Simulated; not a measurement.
# La2PdO4, PBE: a self-consistent calculation at fixed positions

Program: an electronic-structure code (development build), plane waves with its own PAW datasets. The cell matches entry 1000483 of the Crystallography Open Database, at 1.004 times its volume per atom.

## Input

Lengths are in Å, energies in eV and positions fractional. Keys for the starting density, mixing and convergence are left out.

```yaml
crystal:
  lattice:
    - [0.0, 4.06098, 0.0]
    - [4.06098, 0.0, 0.0]
    - [2.03049, 2.03049, -6.319306]
  atoms:
    - { symbol: La, position: [0.351, 0.351, 0.298] }
    - { symbol: La, position: [0.649, 0.649, 0.702] }
    - { symbol: Pd, position: [0.0, 0.0, 0.0] }
    - { symbol: O, position: [0.5, 0.0, 0.0] }
    - { symbol: O, position: [0.0, 0.5, 0.0] }
    - { symbol: O, position: [0.75, 0.25, 0.5] }
    - { symbol: O, position: [0.25, 0.75, 0.5] }
kpoints:
  mp_grid: { grid: [5, 5, 3], shift: [0.5, 0.5, 0.5] }
magnetization:
  spin_polarized: false
scf:
  occupations: { method: fermi_dirac }
  lower_state_search: "off"
hamiltonian:
  pseudopotentials: { kind: paw }
  xc: pbe
basis:
  ecutwfc: 420
```

## Result

- Free energy: -21750.8339 eV per cell, -3107.2620 eV per atom (its zero depends on the PAW datasets)
- Energy extrapolated to zero smearing: -21750.7930 eV per cell
- Valence electrons: 64
- k-points at the start of the run: 24
- Spin: not polarised

Electrons near each atom are the smooth valence density's integral over a sphere (radii in Å: La 1.40, Pd 1.40, O 0.95). The spheres may overlap, only waves up to 11 Å⁻¹ are summed, and the values aren't ionic charges.

| Atom | Electrons |
|---|---|
| La 1 | 8.27 |
| La 2 | 8.27 |
| Pd 3 | 17.55 |
| O 4 | 5.65 |
| O 5 | 5.65 |
| O 6 | 5.69 |
| O 7 | 5.69 |

Long-wave Fourier components of the smooth valence density, as its integral over the cell times exp(-iG·r), in electrons:

| h k l | d, Å | Re | Im |
|---|---|---|---|
| 0 0 1 | 6.319 | 10.9 | 0.00 |
| 0 1 0 | 3.866 | 6.72 | 0.00 |
| 0 1 1 | 3.866 | 6.72 | 0.00 |
| 1 0 0 | 3.866 | 6.72 | 0.00 |
| 1 0 1 | 3.866 | 6.72 | 0.00 |
| 0 0 2 | 3.160 | 23.3 | 0.00 |
| 0 1 2 | 2.924 | 18.6 | 0.00 |
| 0 1 -1 | 2.924 | 18.6 | 0.00 |
| 1 0 2 | 2.924 | 18.6 | 0.00 |
| 1 0 -1 | 2.924 | 18.6 | 0.00 |
| 1 1 1 | 2.872 | 1.11 | 0.00 |
| 1 -1 0 | 2.872 | 1.11 | 0.00 |
| 1 1 0 | 2.614 | 8.61 | 0.00 |
| 1 1 2 | 2.614 | 8.61 | 0.00 |

This state isn't known to be the ground state.
